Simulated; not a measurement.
# Sb2Eu2Mn2F2, PBE: a self-consistent calculation at fixed positions

Program: an electronic-structure code (development build), plane waves with its own PAW datasets. The cell is disordered. It was generated, and needn't be a real material.

## Input

Lengths are in Å, energies in eV and positions fractional. Keys for the starting density, mixing and convergence are left out.

```yaml
crystal:
  lattice:
    - [6.30276, 0.637556, 0.704636]
    - [-0.7165, 6.52349, 0.101883]
    - [0.219569, -0.924183, 4.601065]
  atoms:
    - { symbol: Sb, position: [0.717301, 0.674725, 0.845241] }
    - { symbol: Sb, position: [0.710577, 0.98616, 0.507255] }
    - { symbol: Eu, position: [0.907558, 0.386577, 0.228431] }
    - { symbol: Eu, position: [0.2304, 0.661002, 0.733629] }
    - { symbol: Mn, position: [0.139828, 0.983873, 0.341742] }
    - { symbol: Mn, position: [0.518597, 0.095773, 0.069526] }
    - { symbol: F, position: [0.179324, 0.249652, 0.734093] }
    - { symbol: F, position: [0.33411, 0.375427, 0.019781] }
kpoints:
  mp_grid: { grid: [3, 3, 4], shift: [0.0, 0.5, 0.5] }
magnetization:
  spin_polarized: false
scf:
  occupations: { method: fermi_dirac }
  lower_state_search: "off"
hamiltonian:
  pseudopotentials: { kind: paw }
  xc: pbe
basis:
  ecutwfc: 420
```

## Result

- Free energy: -39899.2583 eV per cell, -4987.4073 eV per atom (its zero depends on the PAW datasets)
- Energy extrapolated to zero smearing: -39898.2545 eV per cell
- Valence electrons: 108
- k-points at the start of the run: 18
- Spin: not polarised

Electrons near each atom are the smooth valence density's integral over a sphere (radii in Å: Sb 1.40, Eu 1.40, Mn 1.40, F 0.96). The spheres may overlap, only waves up to 11 Å⁻¹ are summed, and the values aren't ionic charges.

| Atom | Electrons |
|---|---|
| Sb 1 | 13.16 |
| Sb 2 | 13.12 |
| Eu 3 | 14.70 |
| Eu 4 | 14.68 |
| Mn 5 | 14.06 |
| Mn 6 | 14.13 |
| F 7 | 6.64 |
| F 8 | 6.66 |

Long-wave Fourier components of the smooth valence density, as its integral over the cell times exp(-iG·r), in electrons:

| h k l | d, Å | Re | Im |
|---|---|---|---|
| 0 1 0 | 6.449 | 8.63 | -2.05 |
| 1 0 0 | 6.315 | 2.68 | -1.67 |
| 0 0 1 | 4.574 | 5.65 | -0.23 |
| 1 1 0 | 4.554 | -14.1 | 2.29 |
| 1 -1 0 | 4.470 | -7.04 | 3.27 |
| 0 1 -1 | 4.109 | 6.12 | 6.78 |
| 1 0 1 | 3.969 | -9.14 | -9.54 |
| 1 -1 1 | 3.632 | -14.8 | 2.46 |
| 1 0 -1 | 3.486 | -20.9 | 7.06 |
| 0 1 1 | 3.441 | -34.3 | -21.3 |
| 1 1 -1 | 3.283 | -2.77 | 5.55 |
| 0 2 0 | 3.224 | 9.59 | -7.50 |
| 1 1 1 | 3.175 | -26.3 | -1.46 |
| 2 0 0 | 3.157 | -20.1 | -13.7 |

This state isn't known to be the ground state.
